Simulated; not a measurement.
# Tm2As2O8, PBE: a self-consistent calculation at fixed positions

Program: an electronic-structure code (development build), plane waves with its own PAW datasets. The cell is a known structure type with other elements put in, then strained and with its atoms displaced. It was generated, and needn't be a real material.

## Input

Lengths are in Å, energies in eV and positions fractional. Keys for the starting density, mixing and convergence are left out.

```yaml
crystal:
  lattice:
    - [-3.550146, 3.502615, 3.043496]
    - [3.439076, -3.53003, 2.948559]
    - [3.443106, 3.42299, -3.074608]
  atoms:
    - { symbol: Tm, position: [0.888144, 0.138025, 0.744198], spin: 2.0 }
    - { symbol: Tm, position: [0.138361, 0.893658, 0.268336], spin: 2.0 }
    - { symbol: As, position: [0.613451, 0.357466, 0.254009] }
    - { symbol: As, position: [0.368884, 0.624272, 0.760611] }
    - { symbol: O, position: [0.248224, 0.198358, 0.048819] }
    - { symbol: O, position: [0.208321, 0.634294, 0.932146] }
    - { symbol: O, position: [0.627844, 0.156685, 0.406368] }
    - { symbol: O, position: [0.209333, 0.280226, 0.571794] }
    - { symbol: O, position: [0.71315, 0.800662, 0.938939] }
    - { symbol: O, position: [0.786043, 0.720824, 0.415842] }
    - { symbol: O, position: [0.385422, 0.794311, 0.576422] }
    - { symbol: O, position: [0.779028, 0.373195, 0.083739] }
kpoints:
  mp_grid: { grid: [4, 4, 4], shift: [0.5, 0.0, 0.5] }
magnetization:
  spin_polarized: true
scf:
  occupations: { method: fermi_dirac, width: 0.0919 }
hamiltonian:
  pseudopotentials: { kind: paw }
  xc: pbe
total_charge: -2
basis:
  ecutwfc: 420
```

## Result

- Free energy: -40052.4417 eV per cell, -3337.7035 eV per atom (its zero depends on the PAW datasets)
- Energy extrapolated to zero smearing: -40052.2508 eV per cell
- Valence electrons: 126
- k-points at the start of the run: 32
- Spin: collinear
- Total spin moment of the cell: about 2.2 μB

Electrons near each atom are the smooth valence density's integral over a sphere (radii in Å: Tm 1.40, As 1.40, O 0.95). The spheres may overlap, only waves up to 11 Å⁻¹ are summed, and the values aren't ionic charges. The spin moments are the program's own, from other spheres that don't overlap.

| Atom | Electrons | Spin moment, μB |
|---|---|---|
| Tm 1 | 21.49 | 1.13 |
| Tm 2 | 21.37 | 1.11 |
| As 3 | 18.03 | -0.01 |
| As 4 | 19.00 | 0.00 |
| O 5 | 5.90 | -0.01 |
| O 6 | 6.07 | 0.00 |
| O 7 | 5.95 | -0.01 |
| O 8 | 6.08 | 0.00 |
| O 9 | 6.02 | 0.00 |
| O 10 | 5.95 | -0.01 |
| O 11 | 5.96 | 0.00 |
| O 12 | 6.04 | 0.00 |

Long-wave Fourier components of the smooth valence density, as its integral over the cell times exp(-iG·r), in electrons:

| h k l | d, Å | Re | Im |
|---|---|---|---|
| 1 -1 0 | 4.957 | 0.26 | 2.76 |
| 0 0 1 | 4.804 | -1.46 | -0.92 |
| 1 0 -1 | 4.601 | 3.42 | -2.93 |
| 0 1 -1 | 4.552 | -9.35 | 3.37 |
| 1 0 0 | 4.507 | 5.53 | -2.83 |
| 0 1 0 | 4.435 | 9.72 | -2.71 |
| 1 -1 1 | 3.461 | -62.2 | 1.36 |
| 1 -1 -1 | 3.438 | 63.1 | 0.76 |
| 1 1 -1 | 2.994 | -1.60 | -0.62 |
| 2 -1 -1 | 2.800 | 2.20 | 0.21 |
| 2 -1 0 | 2.784 | 3.69 | -0.33 |
| 1 -2 1 | 2.766 | 2.76 | -0.29 |
| 1 0 -2 | 2.753 | -2.50 | 0.62 |
| 0 1 -2 | 2.749 | 4.44 | 1.23 |

This state isn't known to be the ground state. An open f shell has many self-consistent states, and a run often ends in a higher one.
